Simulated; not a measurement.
# Fe2Cu3S2O2, r2SCAN: a self-consistent calculation at fixed positions

Program: an electronic-structure code (development build), plane waves with its own PAW datasets. The cell is a known structure type with other elements put in, at an estimated volume. It was generated, and needn't be a real material.

## Input

Lengths are in Å, energies in eV and positions fractional. Keys for the starting density, mixing and convergence are left out.

```yaml
crystal:
  lattice:
    - [0.0, 3.507281, 0.0]
    - [3.507281, 0.0, 0.0]
    - [1.753641, 1.753641, -8.149731]
  atoms:
    - { symbol: Fe, position: [0.5921, 0.5921, 0.8158] }
    - { symbol: Fe, position: [0.4079, 0.4079, 0.1842] }
    - { symbol: Cu, position: [0.0, 0.0, 0.0] }
    - { symbol: S, position: [0.171, 0.171, 0.658] }
    - { symbol: S, position: [0.829, 0.829, 0.342] }
    - { symbol: Cu, position: [0.25, 0.75, 0.5] }
    - { symbol: Cu, position: [0.75, 0.25, 0.5] }
    - { symbol: O, position: [0.0, 0.5, 0.0] }
    - { symbol: O, position: [0.5, 0.0, 0.0] }
kpoints:
  mp_grid: { grid: [5, 5, 3], shift: [0.0, 0.0, 0.5] }
magnetization:
  spin_polarized: false
scf:
  occupations: { method: fermi_dirac }
  lower_state_search: "off"
hamiltonian:
  pseudopotentials: { kind: paw }
  xc: r2scan
basis:
  ecutwfc: 500
```

## Result

- Free energy: -31804.5095 eV per cell, -3533.8344 eV per atom (its zero depends on the PAW datasets)
- Energy extrapolated to zero smearing: -31804.2838 eV per cell
- Valence electrons: 113
- k-points at the start of the run: 24
- Spin: not polarised

Electrons near each atom are the smooth valence density's integral over a sphere (radii in Å: Fe 1.40, Cu 1.40, S 1.32, O 0.95). The spheres may overlap, only waves up to 11 Å⁻¹ are summed, and the values aren't ionic charges.

| Atom | Electrons |
|---|---|
| Fe 1 | 15.10 |
| Fe 2 | 15.10 |
| Cu 3 | 20.80 |
| S 4 | 5.81 |
| S 5 | 5.81 |
| Cu 6 | 19.56 |
| Cu 7 | 19.56 |
| O 8 | 5.80 |
| O 9 | 5.80 |

Long-wave Fourier components of the smooth valence density, as its integral over the cell times exp(-iG·r), in electrons:

| h k l | d, Å | Re | Im |
|---|---|---|---|
| 0 0 1 | 8.150 | -0.38 | 0.00 |
| 0 0 2 | 4.075 | 38.0 | 0.00 |
| 0 1 0 | 3.429 | -2.09 | 0.00 |
| 0 1 1 | 3.429 | -2.09 | 0.00 |
| 1 0 0 | 3.429 | -2.09 | 0.00 |
| 1 0 1 | 3.429 | -2.09 | 0.00 |
| 0 1 2 | 2.947 | 13.0 | 0.00 |
| 0 1 -1 | 2.947 | 13.0 | 0.00 |
| 1 0 2 | 2.947 | 13.0 | 0.00 |
| 1 0 -1 | 2.947 | 13.0 | 0.00 |
| 0 0 3 | 2.717 | -21.9 | 0.00 |
| 1 -1 0 | 2.480 | 2.85 | 0.00 |
| 1 1 1 | 2.480 | 2.85 | 0.00 |
| 0 1 3 | 2.388 | 33.9 | 0.00 |

This state isn't known to be the ground state.
